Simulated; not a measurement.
# O3Cu2Sr, a composed functional +U: a self-consistent calculation at fixed positions

Program: an electronic-structure code (development build), plane waves with its own PAW datasets. The cell matches entry 4124613 of the Crystallography Open Database, at 0.972 times its volume per atom.

## Input

Lengths are in Å, energies in eV and positions fractional. Keys for the starting density, mixing and convergence are left out.

```yaml
crystal:
  lattice:
    - [1.94687269, 5.7262214, 0.0]
    - [1.94687269, -5.7262214, 0.0]
    - [0.0, 0.0, -3.45923615]
  atoms:
    - { symbol: O, position: [0.5, 0.5, 0.0] }
    - { symbol: Cu, position: [0.3342, 0.6658, 0.0] }
    - { symbol: Cu, position: [0.6658, 0.3342, 0.0] }
    - { symbol: O, position: [0.1699, 0.8301, 0.0] }
    - { symbol: O, position: [0.8301, 0.1699, 0.0] }
    - { symbol: Sr, position: [0.0, 0.0, 0.5] }
kpoints:
  mp_grid: { grid: [5, 5, 5], shift: [0.0, 0.0, 0.0] }
magnetization:
  spin_polarized: false
scf:
  occupations: { method: cold, width: 0.108 }
  lower_state_search: "off"
hamiltonian:
  pseudopotentials: { kind: paw }
  xc: { exchange: rpbe, correlation: lda }
  hubbard:
    projectors: all-electron-ortho-atomic
    sites: [{ species: Cu, l: d, u_eff: 6.57 }]
basis:
  ecutwfc: 420
```

## Result

- Free energy: -18647.3455 eV per cell, -3107.8909 eV per atom (its zero depends on the PAW datasets)
- Energy extrapolated to zero smearing: -18647.3452 eV per cell
- Valence electrons: 66
- k-points at the start of the run: 27
- Spin: not polarised

Electrons near each atom are the smooth valence density's integral over a sphere (radii in Å: O 0.95, Cu 1.40, Sr 1.40). The spheres may overlap, only waves up to 11 Å⁻¹ are summed, and the values aren't ionic charges.

| Atom | Electrons |
|---|---|
| O 1 | 5.75 |
| Cu 2 | 19.33 |
| Cu 3 | 19.33 |
| O 4 | 5.71 |
| O 5 | 5.71 |
| Sr 6 | 8.15 |

Eigenvalues of the Hubbard occupation matrices (for one spin):

- Cu 2 3d: 0.80 0.98 1.00 1.00 1.00
- Cu 3 3d: 0.80 0.98 1.00 1.00 1.00

Long-wave Fourier components of the smooth valence density, as its integral over the cell times exp(-iG·r), in electrons:

| h k l | d, Å | Re | Im |
|---|---|---|---|
| 1 -1 0 | 5.726 | -9.73 | 0.00 |
| 0 1 0 | 3.687 | -10.2 | 0.00 |
| 1 0 0 | 3.687 | -10.2 | 0.00 |
| 0 0 1 | 3.459 | 40.0 | 0.00 |
| 1 -1 1 | 2.961 | -19.0 | 0.00 |
| 1 -1 -1 | 2.961 | -19.0 | 0.00 |
| 2 -2 0 | 2.863 | -9.63 | 0.00 |
| 1 -2 0 | 2.726 | 19.2 | 0.00 |
| 2 -1 0 | 2.726 | 19.2 | 0.00 |
| 0 1 1 | 2.523 | -17.4 | 0.00 |
| 0 1 -1 | 2.523 | -17.4 | 0.00 |
| 1 0 1 | 2.523 | -17.4 | 0.00 |
| 1 0 -1 | 2.523 | -17.4 | 0.00 |
| 2 -2 1 | 2.206 | -15.2 | 0.00 |

This state isn't known to be the ground state.
